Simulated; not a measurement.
# Ag4In3La, a composed functional: a self-consistent calculation at fixed positions

Program: an electronic-structure code (development build), plane waves with its own PAW datasets. The cell is a crystal's, with a point defect. It was generated, and needn't be a real material.

## Input

Lengths are in Å, energies in eV and positions fractional. Keys for the starting density, mixing and convergence are left out.

```yaml
crystal:
  lattice:
    - [-3.617869, 7.238898, 3.698826]
    - [3.583282, 0.013295, 3.63765]
    - [3.585582, 3.597808, 0.010995]
  atoms:
    - { symbol: Ag, position: [0.112886, 0.36479, 0.227517] }
    - { symbol: Ag, position: [0.599673, 0.879585, 0.262766] }
    - { symbol: Ag, position: [0.3833, 0.138758, 0.710976] }
    - { symbol: Ag, position: [0.878448, 0.645533, 0.746348] }
    - { symbol: In, position: [0.99512, 0.993823, 0.026133] }
    - { symbol: In, position: [0.518639, 0.518314, 0.970496] }
    - { symbol: La, position: [0.260581, 0.748788, 0.480317] }
    - { symbol: In, position: [0.757443, 0.238498, 0.492219] }
kpoints:
  mp_grid: { grid: [2, 4, 4], shift: [0.0, 0.0, 0.0] }
magnetization:
  spin_polarized: false
scf:
  occupations: { method: fermi_dirac }
  lower_state_search: "off"
hamiltonian:
  pseudopotentials: { kind: paw }
  xc: { exchange: r2scan, correlation: pbe }
basis:
  ecutwfc: 500
```

## Result

- Free energy: -53512.8832 eV per cell, -6689.1104 eV per atom (its zero depends on the PAW datasets)
- Energy extrapolated to zero smearing: -53512.7968 eV per cell
- Valence electrons: 126
- k-points at the start of the run: 20
- Spin: not polarised

Electrons near each atom are the smooth valence density's integral over a sphere (radii in Å: Ag 1.40, In 1.40, La 1.40). The spheres may overlap, only waves up to 11 Å⁻¹ are summed, and the values aren't ionic charges.

| Atom | Electrons |
|---|---|
| Ag 1 | 18.06 |
| Ag 2 | 18.05 |
| Ag 3 | 18.06 |
| Ag 4 | 18.01 |
| In 5 | 11.35 |
| In 6 | 11.36 |
| La 7 | 8.23 |
| In 8 | 11.33 |

Long-wave Fourier components of the smooth valence density, as its integral over the cell times exp(-iG·r), in electrons:

| h k l | d, Å | Re | Im |
|---|---|---|---|
| 1 0 0 | 8.407 | -1.30 | 3.50 |
| 0 1 0 | 4.370 | 2.24 | -2.40 |
| 1 0 1 | 4.335 | 3.18 | -4.29 |
| 0 1 1 | 4.334 | -6.61 | 0.65 |
| 2 0 0 | 4.204 | 12.6 | 0.95 |
| 1 1 1 | 4.177 | -1.94 | -2.86 |
| 0 0 1 | 4.160 | 0.05 | -1.27 |
| 1 -1 0 | 4.157 | 2.62 | 1.31 |
| 1 1 0 | 3.647 | -25.3 | -1.27 |
| 2 0 1 | 3.605 | -24.4 | -11.0 |
| 1 -1 -1 | 3.593 | -25.0 | -2.90 |
| 2 1 1 | 3.339 | -3.48 | -3.74 |
| 1 0 -1 | 3.321 | 6.27 | -0.37 |
| 2 -1 0 | 3.303 | 3.27 | -3.32 |

This state isn't known to be the ground state.
